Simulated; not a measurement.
# Co2Ga2, r2SCAN: a self-consistent calculation at fixed positions

Program: an electronic-structure code (development build), plane waves with its own PAW datasets. The cell is disordered. It was generated, and needn't be a real material.

## Input

Lengths are in Å, energies in eV and positions fractional. Keys for the starting density, mixing and convergence are left out.

```yaml
crystal:
  lattice:
    - [3.572182, 0.267815, -0.338345]
    - [0.638865, 3.686039, -0.250983]
    - [-0.353409, 0.404973, 4.108998]
  atoms:
    - { symbol: Co, position: [0.774266, 0.647174, 0.993119] }
    - { symbol: Co, position: [0.699552, 0.156434, 0.344779] }
    - { symbol: Ga, position: [0.329026, 0.737674, 0.465312] }
    - { symbol: Ga, position: [0.158414, 0.065308, 0.922417] }
kpoints:
  mp_grid: { grid: [5, 5, 5], shift: [0.5, 0.0, 0.0] }
magnetization:
  spin_polarized: false
scf:
  occupations: { method: methfessel_paxton, width: 0.0301 }
  lower_state_search: "off"
hamiltonian:
  pseudopotentials: { kind: paw }
  xc: r2scan
basis:
  ecutwfc: 500
```

## Result

- Free energy: -17842.0922 eV per cell, -4460.5231 eV per atom (its zero depends on the PAW datasets)
- Energy extrapolated to zero smearing: -17842.0923 eV per cell
- Valence electrons: 60
- k-points at the start of the run: 63
- Spin: not polarised

Electrons near each atom are the smooth valence density's integral over a sphere (radii in Å: Co 1.39, Ga 1.40). The spheres may overlap, only waves up to 11 Å⁻¹ are summed, and the values aren't ionic charges.

| Atom | Electrons |
|---|---|
| Co 1 | 16.93 |
| Co 2 | 16.91 |
| Ga 3 | 12.48 |
| Ga 4 | 12.54 |

Long-wave Fourier components of the smooth valence density, as its integral over the cell times exp(-iG·r), in electrons:

| h k l | d, Å | Re | Im |
|---|---|---|---|
| 0 0 1 | 4.076 | 5.33 | -8.61 |
| 0 1 0 | 3.625 | 7.75 | 5.52 |
| 1 0 0 | 3.428 | -1.51 | 9.41 |
| 1 0 -1 | 2.893 | 1.43 | 0.23 |
| 1 1 0 | 2.885 | 6.33 | -8.53 |
| 0 1 1 | 2.794 | -8.64 | 1.77 |
| 0 1 -1 | 2.631 | 1.86 | 5.65 |
| 1 1 -1 | 2.479 | -30.5 | -6.99 |
| 1 0 1 | 2.418 | 21.0 | 11.8 |
| 1 1 1 | 2.248 | -8.62 | -19.9 |
| 1 -1 0 | 2.224 | -2.80 | -4.72 |
| 1 -1 -1 | 2.092 | 18.2 | -28.1 |
| 0 0 2 | 2.038 | 16.4 | 18.6 |
| 1 0 -2 | 1.909 | 3.41 | -1.77 |

This state isn't known to be the ground state.
